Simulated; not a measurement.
# Ge2Mn6C2, a composed functional: a self-consistent calculation at fixed positions

Program: an electronic-structure code (development build), plane waves with its own PAW datasets. The cell is a slab in vacuum. It was generated, and needn't be a real material.

## Input

Lengths are in Å, energies in eV and positions fractional. Keys for the starting density, mixing and convergence are left out.

```yaml
crystal:
  lattice:
    - [5.493462, 0.0, 0.0]
    - [-2.682852, 4.756051, 0.0]
    - [0.0, 0.0, 16.341748]
  atoms:
    - { symbol: Ge, position: [0.710337, 0.294638, 0.038921] }
    - { symbol: Ge, position: [0.025452, 0.941988, 0.176834] }
    - { symbol: Mn, position: [0.189214, 0.735563, 0.01942] }
    - { symbol: Mn, position: [0.249494, 0.275486, 0.049764] }
    - { symbol: Mn, position: [0.565901, 0.5248, 0.185064] }
    - { symbol: Mn, position: [0.49294, 0.979238, 0.167722] }
    - { symbol: C, position: [0.698595, 0.253226, 0.237968] }
    - { symbol: C, position: [0.372589, 0.665874, 0.106526] }
    - { symbol: Mn, position: [0.715966, 0.800263, 0.040602] }
    - { symbol: Mn, position: [0.022691, 0.445615, 0.170674] }
kpoints:
  mp_grid: { grid: [4, 4, 1], shift: [0.0, 0.0, 0.0] }
magnetization:
  spin_polarized: false
scf:
  occupations: { method: gaussian, width: 0.0326 }
  lower_state_search: "off"
hamiltonian:
  pseudopotentials: { kind: paw }
  xc: { exchange: r2scan, correlation: pbe }
basis:
  ecutwfc: 500
```

## Result

- Free energy: -32514.6197 eV per cell, -3251.4620 eV per atom (its zero depends on the PAW datasets)
- Energy extrapolated to zero smearing: -32514.6150 eV per cell
- Valence electrons: 126
- k-points at the start of the run: 10
- Spin: not polarised

Electrons near each atom are the smooth valence density's integral over a sphere (radii in Å: Ge 1.40, Mn 1.40, C 1.06). The spheres may overlap, only waves up to 11 Å⁻¹ are summed, and the values aren't ionic charges.

| Atom | Electrons |
|---|---|
| Ge 1 | 12.99 |
| Ge 2 | 12.96 |
| Mn 3 | 14.51 |
| Mn 4 | 14.46 |
| Mn 5 | 14.61 |
| Mn 6 | 15.41 |
| C 7 | 3.77 |
| C 8 | 4.25 |
| Mn 9 | 14.51 |
| Mn 10 | 14.89 |

Long-wave Fourier components of the smooth valence density, as its integral over the cell times exp(-iG·r), in electrons:

| h k l | d, Å | Re | Im |
|---|---|---|---|
| 0 0 1 | 16.342 | 86.1 | -71.5 |
| 0 0 2 | 8.171 | 13.8 | -73.8 |
| 0 0 3 | 5.447 | -14.2 | -24.7 |
| 1 0 0 | 4.785 | -4.25 | 1.02 |
| 0 1 0 | 4.756 | -5.09 | 3.91 |
| 1 -1 0 | 4.729 | -4.23 | -1.21 |
| 1 0 1 | 4.592 | 0.82 | 1.22 |
| 1 0 -1 | 4.592 | -5.31 | -5.56 |
| 0 1 1 | 4.567 | -3.46 | 7.35 |
| 0 1 -1 | 4.567 | -3.12 | 1.82 |
| 1 -1 1 | 4.543 | -3.30 | 2.09 |
| 1 -1 -1 | 4.543 | -1.51 | -0.91 |
| 1 0 2 | 4.129 | 0.31 | -1.94 |
| 1 0 -2 | 4.129 | 1.14 | -8.41 |

This state isn't known to be the ground state.
